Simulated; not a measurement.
# Zn2H2CaP2, r2SCAN: a self-consistent calculation at fixed positions

Program: an electronic-structure code (development build), plane waves with its own PAW datasets. The cell is a known structure type with other elements put in, at an estimated volume, with no exact symmetry. It was generated, and needn't be a real material.

## Input

Lengths are in Å, energies in eV and positions fractional. Keys for the starting density, mixing and convergence are left out.

```yaml
crystal:
  lattice:
    - [2.56743805, 4.49772918, 0.03487112]
    - [-2.66334089, 4.55309867, 0.03037945]
    - [0.00665124, 0.05578075, 7.89871482]
  atoms:
    - { symbol: Zn, position: [0.674312, 0.657179, 0.699607] }
    - { symbol: Zn, position: [0.338019, 0.329045, 0.296845] }
    - { symbol: H, position: [0.666633, 0.66322, 0.447808] }
    - { symbol: H, position: [0.335968, 0.327352, 0.553093] }
    - { symbol: Ca, position: [0.992559, 0.002414, 0.997595] }
    - { symbol: P, position: [0.672393, 0.66772, 0.251607] }
    - { symbol: P, position: [0.33194, 0.330631, 0.750768] }
kpoints:
  mp_grid: { grid: [4, 4, 3], shift: [0.0, 0.0, 0.5] }
magnetization:
  spin_polarized: false
scf:
  occupations: { method: fermi_dirac, width: 0.0295 }
  lower_state_search: "off"
hamiltonian:
  pseudopotentials: { kind: paw }
  xc: r2scan
basis:
  ecutwfc: 500
```

## Result

- Free energy: -10021.2547 eV per cell, -1431.6078 eV per atom (its zero depends on the PAW datasets)
- Energy extrapolated to zero smearing: -10021.2515 eV per cell
- Valence electrons: 46
- k-points at the start of the run: 26
- Spin: not polarised

Electrons near each atom are the smooth valence density's integral over a sphere (radii in Å: Zn 1.40, H 0.66, Ca 1.40, P 1.39). The spheres may overlap, only waves up to 11 Å⁻¹ are summed, and the values aren't ionic charges.

| Atom | Electrons |
|---|---|
| Zn 1 | 10.84 |
| Zn 2 | 10.83 |
| H 3 | 0.66 |
| H 4 | 0.66 |
| Ca 5 | 8.16 |
| P 6 | 4.24 |
| P 7 | 4.24 |

Long-wave Fourier components of the smooth valence density, as its integral over the cell times exp(-iG·r), in electrons:

| h k l | d, Å | Re | Im |
|---|---|---|---|
| 0 0 1 | 7.898 | 0.15 | 0.06 |
| 0 1 0 | 4.570 | -7.10 | -0.60 |
| 1 1 0 | 4.524 | -6.96 | 0.20 |
| 1 0 0 | 4.487 | -6.59 | 0.77 |
| 0 1 1 | 3.965 | -0.04 | -0.68 |
| 1 1 1 | 3.950 | 20.8 | 0.68 |
| 0 0 2 | 3.949 | -13.7 | -0.07 |
| 0 1 -1 | 3.946 | 20.5 | 0.34 |
| 1 0 1 | 3.916 | -0.45 | 0.66 |
| 1 1 -1 | 3.902 | -0.62 | 0.22 |
| 1 0 -1 | 3.887 | 20.5 | -0.69 |
| 1 1 2 | 2.996 | 5.96 | 0.26 |
| 0 1 2 | 2.996 | 21.4 | 1.05 |
| 0 1 -2 | 2.980 | 6.17 | -0.24 |

This state isn't known to be the ground state.
